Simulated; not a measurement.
# Cr10Si6, r2SCAN: a self-consistent calculation at fixed positions

Program: an electronic-structure code (development build), plane waves with its own PAW datasets. The cell matches entry 1527284 of the Crystallography Open Database, at 1.023 times its volume per atom.

## Input

Lengths are in Å, energies in eV and positions fractional. Keys for the starting density, mixing and convergence are left out.

```yaml
crystal:
  lattice:
    - [0.0, 0.0, 4.671751]
    - [4.620358, -4.620358, 2.335876]
    - [4.620358, 4.620358, -2.335876]
  atoms:
    - { symbol: Cr, position: [0.75, 0.5, 0.5] }
    - { symbol: Cr, position: [0.25, 0.5, 0.5] }
    - { symbol: Si, position: [0.25, 0.0, 0.0] }
    - { symbol: Si, position: [0.75, 0.0, 0.0] }
    - { symbol: Cr, position: [0.224, 0.851, 0.299] }
    - { symbol: Cr, position: [0.075, 0.701, 0.851] }
    - { symbol: Cr, position: [0.776, 0.149, 0.701] }
    - { symbol: Cr, position: [0.925, 0.299, 0.149] }
    - { symbol: Cr, position: [0.276, 0.299, 0.851] }
    - { symbol: Cr, position: [0.425, 0.851, 0.701] }
    - { symbol: Cr, position: [0.724, 0.701, 0.149] }
    - { symbol: Cr, position: [0.575, 0.149, 0.299] }
    - { symbol: Si, position: [0.665, 0.5, 0.83] }
    - { symbol: Si, position: [0.165, 0.17, 0.5] }
    - { symbol: Si, position: [0.335, 0.5, 0.17] }
    - { symbol: Si, position: [0.835, 0.83, 0.5] }
kpoints:
  mp_grid: { grid: [4, 3, 3], shift: [0.5, 0.5, 0.5] }
magnetization:
  spin_polarized: false
scf:
  occupations: { method: methfessel_paxton, width: 0.2988 }
  lower_state_search: "off"
hamiltonian:
  pseudopotentials: { kind: paw }
  xc: r2scan
basis:
  ecutwfc: 500
```

## Result

- Free energy: -37662.6709 eV per cell, -2353.9169 eV per atom (its zero depends on the PAW datasets)
- Energy extrapolated to zero smearing: -37662.6744 eV per cell
- Valence electrons: 164
- k-points at the start of the run: 12
- Spin: not polarised

Electrons near each atom are the smooth valence density's integral over a sphere (radii in Å: Cr 1.40, Si 1.40). The spheres may overlap, only waves up to 11 Å⁻¹ are summed, and the values aren't ionic charges.

| Atom | Electrons |
|---|---|
| Cr 1 | 13.91 |
| Cr 2 | 13.91 |
| Si 3 | 4.20 |
| Si 4 | 4.20 |
| Cr 5 | 13.69 |
| Cr 6 | 13.69 |
| Cr 7 | 13.69 |
| Cr 8 | 13.69 |
| Cr 9 | 13.69 |
| Cr 10 | 13.69 |
| Cr 11 | 13.69 |
| Cr 12 | 13.69 |
| Si 13 | 3.86 |
| Si 14 | 3.86 |
| Si 15 | 3.86 |
| Si 16 | 3.86 |

Long-wave Fourier components of the smooth valence density, as its integral over the cell times exp(-iG·r), in electrons:

| h k l | d, Å | Re | Im |
|---|---|---|---|
| 0 1 0 | 6.534 | -7.77 | 0.00 |
| 0 0 1 | 6.534 | -7.77 | 0.00 |
| 0 1 1 | 4.620 | 6.78 | 0.00 |
| 0 1 -1 | 4.620 | 6.78 | 0.00 |
| 0 2 0 | 3.267 | -20.4 | 0.00 |
| 0 0 2 | 3.267 | -20.4 | 0.00 |
| 1 1 1 | 3.095 | -21.5 | 0.00 |
| 1 2 0 | 3.095 | 21.5 | 0.00 |
| 1 -1 -1 | 3.095 | 21.5 | 0.00 |
| 1 0 1 | 3.095 | 21.5 | 0.00 |
| 1 0 -2 | 3.095 | -21.5 | 0.00 |
| 1 1 -2 | 3.095 | 21.5 | 0.00 |
| 1 2 -1 | 3.095 | -21.5 | 0.00 |
| 1 -1 0 | 3.095 | -21.5 | 0.00 |

This state isn't known to be the ground state.
